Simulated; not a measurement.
# Ag2Cs2F8, r2SCAN: a self-consistent calculation at fixed positions

Program: an electronic-structure code (development build), plane waves with its own PAW datasets. The cell is a known structure type with other elements put in, then strained and with its atoms displaced. It was generated, and needn't be a real material.

## Input

Lengths are in Å, energies in eV and positions fractional. Keys for the starting density, mixing and convergence are left out.

```yaml
crystal:
  lattice:
    - [-0.032668, 6.359702, 0.01294]
    - [6.406495, -0.032668, 0.025743]
    - [3.162589, 3.15129, -5.731085]
  atoms:
    - { symbol: Ag, position: [0.47568, 0.983798, 0.986636] }
    - { symbol: Ag, position: [0.024847, 0.495511, 0.014552] }
    - { symbol: Cs, position: [0.218295, 0.210146, 0.546005] }
    - { symbol: Cs, position: [0.715532, 0.722182, 0.539025] }
    - { symbol: F, position: [0.749854, 0.28827, 0.760735] }
    - { symbol: F, position: [0.231554, 0.476469, 0.751112] }
    - { symbol: F, position: [0.464087, 0.930912, 0.800692] }
    - { symbol: F, position: [0.981069, 0.829583, 0.755009] }
    - { symbol: F, position: [0.645578, 0.529994, 0.272775] }
    - { symbol: F, position: [0.25426, 0.693976, 0.214957] }
    - { symbol: F, position: [0.026809, 0.201693, 0.285388] }
    - { symbol: F, position: [0.542174, 0.063334, 0.219429] }
kpoints:
  mp_grid: { grid: [3, 3, 3], shift: [0.5, 0.0, 0.5] }
magnetization:
  spin_polarized: false
scf:
  occupations: { method: gaussian, width: 0.0501 }
  lower_state_search: "off"
hamiltonian:
  pseudopotentials: { kind: paw }
  xc: r2scan
basis:
  ecutwfc: 500
```

## Result

- Free energy: -33051.1957 eV per cell, -2754.2663 eV per atom (its zero depends on the PAW datasets)
- Energy extrapolated to zero smearing: -33051.1957 eV per cell
- Valence electrons: 112
- k-points at the start of the run: 14
- Spin: not polarised

Electrons near each atom are the smooth valence density's integral over a sphere (radii in Å: Ag 1.40, Cs 1.40, F 0.96). The spheres may overlap, only waves up to 11 Å⁻¹ are summed, and the values aren't ionic charges.

| Atom | Electrons |
|---|---|
| Ag 1 | 19.56 |
| Ag 2 | 17.97 |
| Cs 3 | 6.74 |
| Cs 4 | 6.73 |
| F 5 | 6.67 |
| F 6 | 6.71 |
| F 7 | 7.11 |
| F 8 | 6.63 |
| F 9 | 6.59 |
| F 10 | 6.71 |
| F 11 | 6.64 |
| F 12 | 6.64 |

Long-wave Fourier components of the smooth valence density, as its integral over the cell times exp(-iG·r), in electrons:

| h k l | d, Å | Re | Im |
|---|---|---|---|
| 0 0 1 | 5.750 | 23.4 | 3.23 |
| 0 1 0 | 5.616 | 0.67 | 0.97 |
| 0 1 1 | 5.577 | 0.06 | 8.13 |
| 1 0 0 | 5.575 | -3.34 | -6.28 |
| 1 0 1 | 5.555 | -3.61 | -4.03 |
| 1 -1 0 | 4.537 | -32.7 | 5.85 |
| 1 1 1 | 4.490 | -32.9 | -0.22 |
| 1 -1 1 | 3.567 | -38.5 | 0.55 |
| 1 -1 -1 | 3.557 | -42.6 | 3.02 |
| 1 1 0 | 3.554 | -28.1 | -4.42 |
| 1 1 2 | 3.524 | -32.0 | -3.49 |
| 0 1 -1 | 3.302 | 4.32 | -0.48 |
| 1 0 -1 | 3.289 | -3.34 | -7.95 |
| 0 1 2 | 3.278 | 2.91 | 7.14 |

This state isn't known to be the ground state.
